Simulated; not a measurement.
# Np2O4, r2SCAN +U: a self-consistent calculation at fixed positions

Program: an electronic-structure code (development build), plane waves with its own PAW datasets. The cell is a known structure type with other elements put in, at an estimated volume. It was generated, and needn't be a real material.

## Input

Lengths are in Å, energies in eV and positions fractional. Keys for the starting density, mixing and convergence are left out.

```yaml
crystal:
  lattice:
    - [2.76192138, 2.76192138, 0.0]
    - [-2.76192138, 2.76192138, 0.0]
    - [0.0, 0.0, 5.52384275]
  atoms:
    - { symbol: Np, position: [0.0, 0.0, 0.0], spin: 3.0 }
    - { symbol: Np, position: [0.5, 0.5, 0.5], spin: 3.0 }
    - { symbol: O, position: [0.5, 0.0, 0.25] }
    - { symbol: O, position: [0.0, 0.5, 0.75] }
    - { symbol: O, position: [0.5, 0.0, 0.75] }
    - { symbol: O, position: [0.0, 0.5, 0.25] }
kpoints:
  mp_grid: { grid: [5, 5, 3], shift: [0.5, 0.5, 0.0] }
magnetization:
  spin_polarized: true
scf:
  occupations: { method: fermi_dirac }
hamiltonian:
  pseudopotentials: { kind: paw }
  xc: r2scan
  hubbard:
    projectors: all-electron-ortho-atomic
    sites: [{ species: Np, l: f, u_eff: 3.64 }]
basis:
  ecutwfc: 500
```

## Result

- Free energy: -31427.7469 eV per cell, -5237.9578 eV per atom (its zero depends on the PAW datasets)
- Energy extrapolated to zero smearing: -31427.7469 eV per cell
- Valence electrons: 54
- k-points at the start of the run: 38 (the crystal's symmetry wasn't imposed)
- Spin: collinear
- Total spin moment of the cell: about 6.0 μB

Electrons near each atom are the smooth valence density's integral over a sphere (radii in Å: Np 1.40, O 0.95). The spheres may overlap, only waves up to 11 Å⁻¹ are summed, and the values aren't ionic charges. The spin moments are the program's own, from other spheres that don't overlap.

| Atom | Electrons | Spin moment, μB |
|---|---|---|
| Np 1 | 11.88 | 2.73 |
| Np 2 | 11.88 | 2.73 |
| O 3 | 5.76 | -0.02 |
| O 4 | 5.76 | -0.02 |
| O 5 | 5.76 | -0.02 |
| O 6 | 5.76 | -0.02 |

Long-wave Fourier components of the smooth valence density, as the integral over the cell of the density times exp(-iG·r), in electrons:

| h k l | d, Å | Re | Im |
|---|---|---|---|
| 0 1 1 | 3.189 | 14.0 | 0.00 |
| 0 1 -1 | 3.189 | 14.0 | 0.00 |
| 1 0 1 | 3.189 | 14.0 | 0.00 |
| 1 0 -1 | 3.189 | 14.0 | 0.00 |
| 1 1 0 | 2.762 | -5.96 | 0.00 |
| 1 -1 0 | 2.762 | -5.96 | 0.00 |
| 0 0 2 | 2.762 | -5.96 | 0.00 |
| 0 2 0 | 1.953 | 17.1 | 0.00 |
| 2 0 0 | 1.953 | 17.1 | 0.00 |
| 1 1 2 | 1.953 | 17.1 | 0.00 |
| 1 1 -2 | 1.953 | 17.1 | 0.00 |
| 1 -1 2 | 1.953 | 17.1 | 0.00 |
| 1 -1 -2 | 1.953 | 17.1 | 0.00 |
| 1 2 1 | 1.665 | 2.94 | 0.00 |

This state isn't known to be the ground state. An open f shell has many self-consistent states, and a run often ends in a higher one.
